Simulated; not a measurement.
# O6F2H4Si2, LDA: a self-consistent calculation at fixed positions

Program: an electronic-structure code (development build), plane waves with its own PAW datasets. The cell is a known structure type with other elements put in, then strained and with its atoms displaced. It was generated, and needn't be a real material.

## Input

Lengths are in Å, energies in eV and positions fractional. Keys for the starting density, mixing and convergence are left out.

```yaml
crystal:
  lattice:
    - [3.893862, 2.239726, -0.002359]
    - [3.893135, -2.238467, -0.004709]
    - [2.595832, -0.003983, -8.370551]
  atoms:
    - { symbol: O, position: [0.038435, 0.943199, 0.253341] }
    - { symbol: O, position: [0.931762, 0.078411, 0.760534] }
    - { symbol: F, position: [0.494355, 0.010322, 0.99825] }
    - { symbol: F, position: [0.015499, 0.493396, 0.496107] }
    - { symbol: H, position: [0.441903, 0.937825, 0.170457] }
    - { symbol: H, position: [0.034926, 0.563423, 0.325919] }
    - { symbol: H, position: [0.548845, 0.075941, 0.827586] }
    - { symbol: H, position: [0.937235, 0.437961, 0.679917] }
    - { symbol: Si, position: [0.747688, 0.251893, 0.246647] }
    - { symbol: Si, position: [0.253955, 0.773699, 0.73481] }
    - { symbol: O, position: [0.554537, 0.744448, 0.745073] }
    - { symbol: O, position: [0.2275, 0.452072, 0.748279] }
    - { symbol: O, position: [0.45932, 0.238296, 0.241112] }
    - { symbol: O, position: [0.749593, 0.539188, 0.257974] }
kpoints:
  mp_grid: { grid: [5, 5, 2], shift: [0.5, 0.5, 0.0] }
magnetization:
  spin_polarized: false
scf:
  occupations: { method: cold, width: 0.078 }
  lower_state_search: "off"
hamiltonian:
  pseudopotentials: { kind: paw }
  xc: lda
basis:
  ecutwfc: 420
```

## Result

- Free energy: -6181.3247 eV per cell, -441.5232 eV per atom (its zero depends on the PAW datasets)
- Energy extrapolated to zero smearing: -6181.3255 eV per cell
- Valence electrons: 62
- k-points at the start of the run: 26
- Spin: not polarised

Electrons near each atom are the smooth valence density's integral over a sphere (radii in Å: O 0.95, F 0.96, H 0.66, Si 1.40). The spheres may overlap, only waves up to 11 Å⁻¹ are summed, and the values aren't ionic charges.

| Atom | Electrons |
|---|---|
| O 1 | 5.92 |
| O 2 | 5.85 |
| F 3 | 6.61 |
| F 4 | 6.60 |
| H 5 | 0.38 |
| H 6 | 0.40 |
| H 7 | 0.39 |
| H 8 | 0.40 |
| Si 9 | 10.99 |
| Si 10 | 9.68 |
| O 11 | 5.98 |
| O 12 | 5.77 |
| O 13 | 5.92 |
| O 14 | 5.96 |

Long-wave Fourier components of the smooth valence density, as its integral over the cell times exp(-iG·r), in electrons:

| h k l | d, Å | Re | Im |
|---|---|---|---|
| 0 0 1 | 8.368 | -0.11 | -0.10 |
| 0 0 2 | 4.184 | -23.9 | 0.51 |
| 1 1 1 | 3.848 | 1.52 | -0.30 |
| 1 0 0 | 3.837 | 0.46 | 0.71 |
| 0 1 0 | 3.835 | -0.18 | -1.59 |
| 1 1 0 | 3.718 | -7.06 | 0.06 |
| 0 1 1 | 3.710 | 7.90 | -1.29 |
| 1 0 1 | 3.709 | -6.67 | 0.52 |
| 1 1 2 | 3.310 | -16.6 | 1.26 |
| 1 0 -1 | 3.303 | -17.6 | 0.03 |
| 0 1 -1 | 3.299 | 17.5 | -0.56 |
| 1 1 -1 | 3.075 | -0.96 | 1.11 |
| 0 1 2 | 3.073 | 0.23 | 0.35 |
| 1 0 2 | 3.071 | -1.39 | -0.39 |

This state isn't known to be the ground state.
